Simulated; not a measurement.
# AgCd, PBE: a self-consistent calculation at fixed positions

Program: an electronic-structure code (development build), plane waves with its own PAW datasets. The cell is strained, with displaced atoms. It was generated, and needn't be a real material.

## Input

Lengths are in Å, energies in eV and positions fractional. Keys for the starting density, mixing and convergence are left out.

```yaml
crystal:
  lattice:
    - [3.290332, 0.080538, -0.019622]
    - [0.080538, 3.324902, 0.001443]
    - [-0.019622, 0.001443, 3.326748]
  atoms:
    - { symbol: Ag, position: [0.948009, 0.019091, 0.054869] }
    - { symbol: Cd, position: [0.553528, 0.425364, 0.609618] }
kpoints:
  mp_grid: { grid: [6, 5, 5], shift: [0.5, 0.0, 0.0] }
magnetization:
  spin_polarized: false
scf:
  occupations: { method: fermi_dirac, width: 0.0116 }
  lower_state_search: "off"
hamiltonian:
  pseudopotentials: { kind: paw }
  xc: pbe
basis:
  ecutwfc: 420
```

## Result

- Free energy: -15844.2743 eV per cell, -7922.1372 eV per atom (its zero depends on the PAW datasets)
- Energy extrapolated to zero smearing: -15844.2742 eV per cell
- Valence electrons: 39
- k-points at the start of the run: 75
- Spin: not polarised

Electrons near each atom are the smooth valence density's integral over a sphere (radii in Å: Ag 1.40, Cd 1.40). The spheres may overlap, only waves up to 11 Å⁻¹ are summed, and the values aren't ionic charges.

| Atom | Electrons |
|---|---|
| Ag 1 | 18.27 |
| Cd 2 | 18.98 |

Long-wave Fourier components of the smooth valence density, as its integral over the cell times exp(-iG·r), in electrons:

| h k l | d, Å | Re | Im |
|---|---|---|---|
| 0 0 1 | 3.327 | 1.67 | 4.56 |
| 0 1 0 | 3.322 | 0.64 | -8.13 |
| 1 0 0 | 3.287 | -0.73 | 9.05 |
| 1 1 0 | 2.396 | 21.2 | 3.61 |
| 1 0 -1 | 2.352 | 18.3 | 10.1 |
| 0 1 1 | 2.352 | 19.8 | -6.94 |
| 0 1 -1 | 2.349 | 14.3 | 12.3 |
| 1 0 1 | 2.324 | 15.7 | -9.46 |
| 1 -1 0 | 2.282 | 16.2 | -3.45 |
| 1 1 -1 | 1.951 | 0.78 | -2.33 |
| 1 1 1 | 1.937 | 0.38 | 3.59 |
| 1 -1 -1 | 1.890 | -3.12 | 6.49 |
| 1 -1 1 | 1.874 | 6.92 | 9.25 |
| 0 0 2 | 1.663 | 6.17 | -10.9 |

This state isn't known to be the ground state.
